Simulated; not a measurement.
# CoMg15O16, PBE: a self-consistent calculation at fixed positions

Program: an electronic-structure code (development build), plane waves with its own PAW datasets. The cell is a crystal's, with a point defect. It was generated, and needn't be a real material.

## Input

Lengths are in Å, energies in eV and positions fractional. Keys for the starting density, mixing and convergence are left out.

```yaml
crystal:
  lattice:
    - [-4.26428267, 4.26428267, 4.26428267]
    - [4.26428267, -4.26428267, 4.26428267]
    - [4.26428267, 4.26428267, -4.26428267]
  atoms:
    - { symbol: Co, position: [0.0, 0.0, 0.0], spin: 4.0 }
    - { symbol: Mg, position: [0.0, 0.25, 0.75] }
    - { symbol: Mg, position: [0.0, 0.5, 0.5] }
    - { symbol: Mg, position: [0.0, 0.75, 0.25] }
    - { symbol: Mg, position: [0.25, 0.0, 0.75] }
    - { symbol: Mg, position: [0.25, 0.25, 0.5] }
    - { symbol: Mg, position: [0.25, 0.5, 0.25] }
    - { symbol: Mg, position: [0.25, 0.75, 0.0] }
    - { symbol: Mg, position: [0.5, 0.0, 0.5] }
    - { symbol: Mg, position: [0.5, 0.25, 0.25] }
    - { symbol: Mg, position: [0.5, 0.5, 0.0] }
    - { symbol: Mg, position: [0.5, 0.75, 0.75] }
    - { symbol: Mg, position: [0.75, 0.0, 0.25] }
    - { symbol: Mg, position: [0.75, 0.25, 0.0] }
    - { symbol: Mg, position: [0.75, 0.5, 0.75] }
    - { symbol: Mg, position: [0.75, 0.75, 0.5] }
    - { symbol: O, position: [0.5, 0.5, 0.5] }
    - { symbol: O, position: [0.5, 0.75, 0.25] }
    - { symbol: O, position: [0.5, 0.0, 0.0] }
    - { symbol: O, position: [0.5, 0.25, 0.75] }
    - { symbol: O, position: [0.75, 0.5, 0.25] }
    - { symbol: O, position: [0.75, 0.75, 0.0] }
    - { symbol: O, position: [0.75, 0.0, 0.75] }
    - { symbol: O, position: [0.75, 0.25, 0.5] }
    - { symbol: O, position: [0.0, 0.5, 0.0] }
    - { symbol: O, position: [0.0, 0.75, 0.75] }
    - { symbol: O, position: [0.0, 0.0, 0.5] }
    - { symbol: O, position: [0.0, 0.25, 0.25] }
    - { symbol: O, position: [0.25, 0.5, 0.75] }
    - { symbol: O, position: [0.25, 0.75, 0.5] }
    - { symbol: O, position: [0.25, 0.0, 0.25] }
    - { symbol: O, position: [0.25, 0.25, 0.0] }
kpoints:
  mp_grid: { grid: [3, 3, 3], shift: [0.5, 0.5, 0.5] }
magnetization:
  spin_polarized: true
scf:
  occupations: { method: fermi_dirac, width: 0.0259 }
hamiltonian:
  pseudopotentials: { kind: paw }
  xc: pbe
basis:
  ecutwfc: 420
total_charge: 1
```

## Result

- Free energy: -43113.5298 eV per cell, -1347.2978 eV per atom (its zero depends on the PAW datasets)
- Energy extrapolated to zero smearing: -43113.5298 eV per cell
- Valence electrons: 262
- k-points at the start of the run: 14 (the crystal's symmetry wasn't imposed)
- Spin: collinear, with every site's spin moment under 0.01 μB

Electrons near each atom are the smooth valence density's integral over a sphere (radii in Å: Co 1.39, Mg 1.40, O 0.95). The spheres may overlap, only waves up to 11 Å⁻¹ are summed, and the values aren't ionic charges.

| Atom | Electrons |
|---|---|
| Co 1 | 16.50 |
| Mg 2 | 9.55 |
| Mg 3 | 9.53 |
| Mg 4 | 9.55 |
| Mg 5 | 9.55 |
| Mg 6 | 9.55 |
| Mg 7 | 9.55 |
| Mg 8 | 9.55 |
| Mg 9 | 9.53 |
| Mg 10 | 9.55 |
| Mg 11 | 9.52 |
| Mg 12 | 9.55 |
| Mg 13 | 9.55 |
| Mg 14 | 9.55 |
| Mg 15 | 9.55 |
| Mg 16 | 9.55 |
| O 17 | 5.76 |
| O 18 | 5.75 |
| O 19 | 5.76 |
| O 20 | 5.75 |
| O 21 | 5.75 |
| O 22 | 5.71 |
| O 23 | 5.71 |
| O 24 | 5.75 |
| O 25 | 5.76 |
| O 26 | 5.71 |
| O 27 | 5.76 |
| O 28 | 5.71 |
| O 29 | 5.75 |
| O 30 | 5.75 |
| O 31 | 5.71 |
| O 32 | 5.71 |

Long-wave Fourier components of the smooth valence density, as its integral over the cell times exp(-iG·r), in electrons:

| h k l | d, Å | Re | Im |
|---|---|---|---|
| 0 0 1 | 6.031 | 6.50 | 0.00 |
| 0 1 0 | 6.031 | 6.50 | 0.00 |
| 0 1 -1 | 6.031 | 6.50 | 0.00 |
| 1 0 0 | 6.031 | 6.50 | 0.00 |
| 1 0 -1 | 6.031 | 6.50 | 0.00 |
| 1 -1 0 | 6.031 | 6.50 | 0.00 |
| 1 1 -1 | 4.264 | 5.93 | 0.00 |
| 1 -1 1 | 4.264 | 5.93 | 0.00 |
| 1 -1 -1 | 4.264 | 5.93 | 0.00 |
| 2 -1 -1 | 3.482 | 5.86 | 0.00 |
| 0 1 1 | 3.482 | 5.86 | 0.00 |
| 0 1 -2 | 3.482 | 5.86 | 0.00 |
| 0 2 -1 | 3.482 | 5.86 | 0.00 |
| 1 0 1 | 3.482 | 5.86 | 0.00 |

This state isn't known to be the ground state.
